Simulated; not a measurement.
# FeF2B2H4, PBEsol +U: a self-consistent calculation at fixed positions

Program: an electronic-structure code (development build), plane waves with its own PAW datasets. The cell is a known structure type with other elements put in, at an estimated volume. It was generated, and needn't be a real material.

## Input

Lengths are in Å, energies in eV and positions fractional. Keys for the starting density, mixing and convergence are left out.

```yaml
crystal:
  lattice:
    - [0.0, 3.04518031, 0.0]
    - [5.01155697, -1.52258965, 0.0]
    - [1.27962565, 0.0, -4.54846921]
  atoms:
    - { symbol: Fe, position: [0.0, 0.0, 0.0], spin: 4.0 }
    - { symbol: F, position: [0.8812, 0.7624, 0.7537] }
    - { symbol: F, position: [0.1188, 0.2376, 0.2463] }
    - { symbol: B, position: [0.6067, 0.2134, 0.7706] }
    - { symbol: B, position: [0.3933, 0.7866, 0.2294] }
    - { symbol: H, position: [0.61, 0.22, 0.566] }
    - { symbol: H, position: [0.39, 0.78, 0.434] }
    - { symbol: H, position: [0.701, 0.402, 0.7762] }
    - { symbol: H, position: [0.299, 0.598, 0.2238] }
kpoints:
  mp_grid: { grid: [6, 4, 4], shift: [0.0, 0.5, 0.5] }
magnetization:
  spin_polarized: true
scf:
  occupations: { method: fermi_dirac }
  lower_state_search: "off"
hamiltonian:
  pseudopotentials: { kind: paw }
  xc: pbesol
  hubbard:
    projectors: all-electron-ortho-atomic
    sites: [{ species: Fe, l: d, u_eff: 3.96 }]
basis:
  ecutwfc: 420
```

## Result

- Free energy: -6404.8232 eV per cell, -711.6470 eV per atom (its zero depends on the PAW datasets)
- Energy extrapolated to zero smearing: -6404.8043 eV per cell
- Valence electrons: 40
- k-points at the start of the run: 48
- Spin: collinear
- Total spin moment of the cell: about 2.5 μB

Electrons near each atom are the smooth valence density's integral over a sphere (radii in Å: Fe 1.40, F 0.96, B 1.15, H 0.66). The spheres may overlap, only waves up to 11 Å⁻¹ are summed, and the values aren't ionic charges. The spin moments are the program's own, from other spheres that don't overlap.

| Atom | Electrons | Spin moment, μB |
|---|---|---|
| Fe 1 | 16.40 | 2.42 |
| F 2 | 6.62 | 0.00 |
| F 3 | 6.62 | 0.00 |
| B 4 | 3.75 | -0.01 |
| B 5 | 3.75 | -0.01 |
| H 6 | 0.99 | 0.01 |
| H 7 | 0.99 | 0.01 |
| H 8 | 1.00 | 0.01 |
| H 9 | 1.00 | 0.01 |

Eigenvalues of the Hubbard occupation matrices (spin up; spin down):

- Fe 1 3d: 0.72 0.88 0.96 1.00 1.00; 0.10 0.11 0.30 0.50 0.80

Long-wave Fourier components of the smooth valence density, as its integral over the cell times exp(-iG·r), in electrons:

| h k l | d, Å | Re | Im |
|---|---|---|---|
| 0 1 0 | 4.824 | 14.5 | 0.00 |
| 0 0 1 | 4.548 | 13.0 | 0.00 |
| 0 1 1 | 3.874 | 5.31 | 0.00 |
| 0 1 -1 | 2.936 | 17.4 | 0.00 |
| 1 0 0 | 2.904 | 15.1 | 0.00 |
| 1 -1 0 | 2.904 | 15.1 | 0.00 |
| 1 0 1 | 2.543 | 1.40 | 0.00 |
| 1 -1 -1 | 2.543 | 1.40 | 0.00 |
| 0 2 1 | 2.419 | 8.87 | 0.00 |
| 0 2 0 | 2.412 | -1.88 | 0.00 |
| 1 0 -1 | 2.362 | 19.3 | 0.00 |
| 1 -1 1 | 2.362 | 19.3 | 0.00 |
| 0 1 2 | 2.313 | 8.83 | 0.00 |
| 0 0 2 | 2.274 | -1.33 | 0.00 |

This state isn't known to be the ground state.
